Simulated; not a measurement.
# B2Ti, r2SCANh: a self-consistent calculation at fixed positions

Program: an electronic-structure code (development build), plane waves with its own PAW datasets. The cell is a known structure type with other elements put in, at an estimated volume. It was generated, and needn't be a real material.

## Input

Lengths are in Å, energies in eV and positions fractional. Keys for the starting density, mixing and convergence are left out.

```yaml
crystal:
  lattice:
    - [3.057256, 0.0, 0.0]
    - [-1.528628, 2.647662, 0.0]
    - [0.0, 0.0, 3.214543]
  atoms:
    - { symbol: B, position: [0.3333, 0.6667, 0.5], spin: 0.0 }
    - { symbol: B, position: [0.6666, 0.3333, 0.5], spin: 0.0 }
    - { symbol: Ti, position: [0.0, 0.0, 0.0], spin: 1.0 }
kpoints:
  mp_grid: { grid: [4, 4, 3], shift: [0, 0, 0] }
magnetization:
  spin_polarized: true
scf:
  occupations: { method: fermi_dirac }
hamiltonian:
  pseudopotentials: { kind: paw }
  xc: r2scanh
basis:
  ecutwfc: 500
```

## Result

The hybrid ran on the mesh above. Its free energy and density were then corrected to a 7×7×6 mesh, by adding the change that an r2SCAN run showed between the two meshes.

- Free energy: -2820.2751 eV per cell, -940.0917 eV per atom (its zero depends on the PAW datasets)
- Valence electrons: 18
- k-points at the start of the run: 14
- Spin: collinear
- Total spin moment of the cell: about 0.1 μB

Electrons near each atom are the smooth valence density's integral over a sphere (radii in Å: B 1.15, Ti 1.40). The spheres may overlap, only waves up to 11 Å⁻¹ are summed, and the values aren't ionic charges. The spin moments are the program's own, from other spheres that don't overlap.

| Atom | Electrons | Spin moment, μB |
|---|---|---|
| B 1 | 3.41 | 0.00 |
| B 2 | 3.41 | 0.00 |
| Ti 3 | 11.37 | 0.05 |

Long-wave Fourier components of the smooth valence density, as its integral over the cell times exp(-iG·r), in electrons:

| h k l | d, Å | Re | Im |
|---|---|---|---|
| 0 0 1 | 3.215 | 4.61 | 0.00 |
| 0 1 0 | 2.648 | 5.33 | 0.00 |
| 1 0 0 | 2.648 | 5.34 | 0.00 |
| 1 -1 0 | 2.648 | 5.34 | 0.00 |
| 0 1 1 | 2.044 | 5.46 | 0.00 |
| 0 1 -1 | 2.044 | 5.46 | 0.00 |
| 1 0 1 | 2.044 | 5.46 | 0.00 |
| 1 0 -1 | 2.044 | 5.46 | 0.00 |
| 1 -1 1 | 2.044 | 5.46 | 0.00 |
| 1 -1 -1 | 2.044 | 5.46 | 0.00 |
| 0 0 2 | 1.607 | 3.71 | 0.00 |
| 1 1 0 | 1.529 | 3.17 | 0.00 |
| 1 -2 0 | 1.529 | 3.17 | 0.00 |
| 2 -1 0 | 1.529 | 3.17 | 0.00 |

This state isn't known to be the ground state.
